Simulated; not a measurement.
# Fe4C4O12, PBE +U: a self-consistent calculation at fixed positions

Program: an electronic-structure code (development build), plane waves with its own PAW datasets. The cell matches entry 9015056 of the Crystallography Open Database, at 1.023 times its volume per atom.

## Input

Lengths are in Å, energies in eV and positions fractional. Keys for the starting density, mixing and convergence are left out.

```yaml
crystal:
  lattice:
    - [0.0, 2.53321155, 8.42267954]
    - [-2.19382592, -1.26660577, 8.42267954]
    - [2.19382592, -1.26660577, 8.42267954]
  atoms:
    - { symbol: Fe, position: [0.0, 0.0, 0.0] }
    - { symbol: Fe, position: [0.5, 0.5, 0.5] }
    - { symbol: Fe, position: [0.25, 0.25, 0.25] }
    - { symbol: Fe, position: [0.75, 0.75, 0.75] }
    - { symbol: C, position: [0.125, 0.125, 0.125] }
    - { symbol: C, position: [0.625, 0.625, 0.625] }
    - { symbol: C, position: [0.375, 0.375, 0.375] }
    - { symbol: C, position: [0.875, 0.875, 0.875] }
    - { symbol: O, position: [0.125, 0.8352, 0.4148] }
    - { symbol: O, position: [0.625, 0.3352, 0.9148] }
    - { symbol: O, position: [0.4148, 0.125, 0.8352] }
    - { symbol: O, position: [0.9148, 0.625, 0.3352] }
    - { symbol: O, position: [0.3352, 0.9148, 0.625] }
    - { symbol: O, position: [0.8352, 0.4148, 0.125] }
    - { symbol: O, position: [0.375, 0.6648, 0.0852] }
    - { symbol: O, position: [0.875, 0.1648, 0.5852] }
    - { symbol: O, position: [0.0852, 0.375, 0.6648] }
    - { symbol: O, position: [0.5852, 0.875, 0.1648] }
    - { symbol: O, position: [0.1648, 0.5852, 0.875] }
    - { symbol: O, position: [0.6648, 0.0852, 0.375] }
kpoints:
  mp_grid: { grid: [5, 5, 5], shift: [0.0, 0.0, 0.0] }
magnetization:
  spin_polarized: false
scf:
  occupations: { method: tetrahedron }
hamiltonian:
  pseudopotentials: { kind: paw }
  xc: pbe
  hubbard:
    projectors: all-electron-ortho-atomic
    sites: [{ species: Fe, l: d, u_eff: 3.36 }]
basis:
  ecutwfc: 420
```

## Result

- Free energy: -25716.4439 eV per cell, -1285.8222 eV per atom (its zero depends on the PAW datasets)
- Valence electrons: 152
- k-points at the start of the run: 19
- Spin: not polarised

Electrons near each atom are the smooth valence density's integral over a sphere (radii in Å: Fe 1.40, C 1.06, O 0.95). The spheres may overlap, only waves up to 11 Å⁻¹ are summed, and the values aren't ionic charges.

| Atom | Electrons |
|---|---|
| Fe 1 | 17.36 |
| Fe 2 | 17.36 |
| Fe 3 | 17.36 |
| Fe 4 | 17.36 |
| C 5 | 6.18 |
| C 6 | 6.18 |
| C 7 | 6.18 |
| C 8 | 6.18 |
| O 9 | 6.12 |
| O 10 | 6.12 |
| O 11 | 6.12 |
| O 12 | 6.12 |
| O 13 | 6.12 |
| O 14 | 6.12 |
| O 15 | 6.12 |
| O 16 | 6.12 |
| O 17 | 6.12 |
| O 18 | 6.12 |
| O 19 | 6.12 |
| O 20 | 6.12 |

Eigenvalues of the Hubbard occupation matrices (for one spin):

- Fe 1 3d: 0.20 0.20 0.97 0.97 0.97
- Fe 2 3d: 0.20 0.20 0.97 0.97 0.97
- Fe 3 3d: 0.20 0.20 0.97 0.97 0.97
- Fe 4 3d: 0.20 0.20 0.97 0.97 0.97

Long-wave Fourier components of the smooth valence density, as its integral over the cell times exp(-iG·r), in electrons:

| h k l | d, Å | Re | Im |
|---|---|---|---|
| 2 1 1 | 3.256 | 29.6 | 0.00 |
| 1 2 1 | 3.256 | 29.6 | 0.00 |
| 1 1 2 | 3.256 | 29.6 | 0.00 |
| 3 3 2 | 2.429 | 53.8 | 0.00 |
| 2 3 3 | 2.429 | 53.8 | 0.00 |
| 3 2 3 | 2.429 | 53.8 | 0.00 |
| 1 0 -1 | 2.194 | 23.4 | 0.00 |
| 0 1 -1 | 2.194 | 23.4 | 0.00 |
| 1 -1 0 | 2.194 | 23.4 | 0.00 |
| 4 4 4 | 2.106 | -8.45 | 0.00 |
| 3 1 2 | 1.946 | 28.3 | 0.00 |
| 3 2 1 | 1.946 | -28.3 | 0.00 |
| 1 2 3 | 1.946 | 28.3 | 0.00 |
| 1 3 2 | 1.946 | -28.3 | 0.00 |

This state isn't known to be the ground state.
